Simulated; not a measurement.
# Pr2O2Br2, a composed functional: a self-consistent calculation at fixed positions

Program: an electronic-structure code (development build), plane waves with its own PAW datasets. The cell is a known structure type with other elements put in, then strained and with its atoms displaced. It was generated, and needn't be a real material.

## Input

Lengths are in Å, energies in eV and positions fractional. Keys for the starting density, mixing and convergence are left out.

```yaml
crystal:
  lattice:
    - [4.133626, -0.015219, -0.001892]
    - [-0.015219, 4.095154, 0.003838]
    - [-0.003181, 0.006452, 6.90962]
  atoms:
    - { symbol: Pr, position: [0.00554, 0.526174, 0.193603] }
    - { symbol: Pr, position: [0.486375, 0.936427, 0.816517] }
    - { symbol: O, position: [0.907056, 0.969615, 0.018046] }
    - { symbol: O, position: [0.500659, 0.428696, 0.008565] }
    - { symbol: Br, position: [0.017863, 0.470992, 0.640354] }
    - { symbol: Br, position: [0.594697, 0.007332, 0.36531] }
kpoints:
  mp_grid: { grid: [4, 5, 3], shift: [0.5, 0.0, 0.5] }
magnetization:
  spin_polarized: false
scf:
  occupations: { method: fermi_dirac }
  lower_state_search: "off"
hamiltonian:
  pseudopotentials: { kind: paw }
  xc:
    exchange: { pbe: { weight: 1.0, kappa: 0.811, mu: 0.2045 } }
    correlation: lyp
basis:
  ecutwfc: 420
```

## Result

- Free energy: -20519.0117 eV per cell, -3419.8353 eV per atom (its zero depends on the PAW datasets)
- Energy extrapolated to zero smearing: -20518.5439 eV per cell
- Valence electrons: 52
- k-points at the start of the run: 30
- Spin: not polarised

Electrons near each atom are the smooth valence density's integral over a sphere (radii in Å: Pr 1.40, O 0.95, Br 1.40). The spheres may overlap, only waves up to 11 Å⁻¹ are summed, and the values aren't ionic charges.

| Atom | Electrons |
|---|---|
| Pr 1 | 10.47 |
| Pr 2 | 10.44 |
| O 3 | 5.69 |
| O 4 | 5.65 |
| Br 5 | 6.21 |
| Br 6 | 6.23 |

Long-wave Fourier components of the smooth valence density, as its integral over the cell times exp(-iG·r), in electrons:

| h k l | d, Å | Re | Im |
|---|---|---|---|
| 0 0 1 | 6.910 | 11.9 | -1.09 |
| 1 0 0 | 4.133 | -0.14 | 3.97 |
| 0 1 0 | 4.095 | -0.05 | 2.12 |
| 1 0 -1 | 3.549 | -4.13 | 9.06 |
| 1 0 1 | 3.546 | 1.02 | -6.47 |
| 0 1 1 | 3.526 | -0.59 | 7.00 |
| 0 1 -1 | 3.520 | 1.43 | -5.40 |
| 0 0 2 | 3.455 | -0.98 | -0.97 |
| 1 -1 0 | 2.920 | -7.35 | 2.97 |
| 1 1 0 | 2.898 | -7.72 | 5.04 |
| 1 -1 -1 | 2.692 | 8.43 | -0.49 |
| 1 -1 1 | 2.688 | 5.49 | -1.69 |
| 1 1 1 | 2.674 | 10.6 | 2.98 |
| 1 1 -1 | 2.672 | 1.69 | 3.73 |

This state isn't known to be the ground state.
